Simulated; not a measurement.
# MnAuCl, ωPBEh: a self-consistent calculation at fixed positions

Program: an electronic-structure code (development build), plane waves with its own PAW datasets. The cell is a known structure type with other elements put in, then strained and with its atoms displaced. It was generated, and needn't be a real material.

## Input

Lengths are in Å, energies in eV and positions fractional. Keys for the starting density, mixing and convergence are left out.

```yaml
crystal:
  lattice:
    - [0.05064, 3.010447, 3.033193]
    - [3.077375, -0.064592, 3.148425]
    - [3.039454, 3.087759, -0.026671]
  atoms:
    - { symbol: Mn, position: [0.497975, 0.593698, 0.403342], spin: 4.5 }
    - { symbol: Au, position: [0.272658, 0.265145, 0.230477] }
    - { symbol: Cl, position: [0.06378, 0.923328, 0.010913] }
kpoints:
  mp_grid: { grid: [3, 3, 3], shift: [0, 0, 0] }
magnetization:
  spin_polarized: true
scf:
  occupations: { method: fermi_dirac }
hamiltonian:
  pseudopotentials: { kind: paw }
  xc: wpbeh
basis:
  ecutwfc: 420
```

## Result

The hybrid ran on the mesh above. Its free energy and density were then corrected to a 5×5×5 mesh, by adding the change that a PBE run showed between the two meshes.

- Free energy: -18119.3043 eV per cell, -6039.7681 eV per atom (its zero depends on the PAW datasets)
- Valence electrons: 41
- k-points at the start of the run: 14
- Spin: collinear
- Total spin moment of the cell: about 4.9 μB

Electrons near each atom are the smooth valence density's integral over a sphere (radii in Å: Mn 1.40, Au 1.40, Cl 1.28). The spheres may overlap, only waves up to 11 Å⁻¹ are summed, and the values aren't ionic charges. The spin moments are the program's own, from other spheres that don't overlap.

| Atom | Electrons | Spin moment, μB |
|---|---|---|
| Mn 1 | 14.05 | 4.23 |
| Au 2 | 18.11 | 0.06 |
| Cl 3 | 6.35 | 0.00 |

Long-wave Fourier components of the smooth valence density, as its integral over the cell times exp(-iG·r), in electrons:

| h k l | d, Å | Re | Im |
|---|---|---|---|
| 0 1 0 | 3.630 | -6.82 | -5.20 |
| 0 0 1 | 3.571 | -3.42 | -20.1 |
| 1 1 1 | 3.532 | -5.47 | 12.9 |
| 1 0 0 | 3.455 | -9.17 | -14.8 |
| 1 1 0 | 3.101 | 0.67 | -2.64 |
| 1 0 1 | 3.079 | -0.30 | 4.72 |
| 0 1 1 | 3.032 | 1.75 | 1.29 |
| 0 1 -1 | 2.237 | 12.9 | -8.57 |
| 1 2 1 | 2.200 | 16.7 | -5.17 |
| 1 1 2 | 2.166 | 16.4 | 4.86 |
| 1 -1 0 | 2.155 | 15.7 | 2.84 |
| 1 0 -1 | 2.137 | 16.0 | -7.18 |
| 2 1 1 | 2.136 | 17.3 | -2.30 |
| 1 2 0 | 1.903 | 0.27 | 13.3 |

This state isn't known to be the ground state.
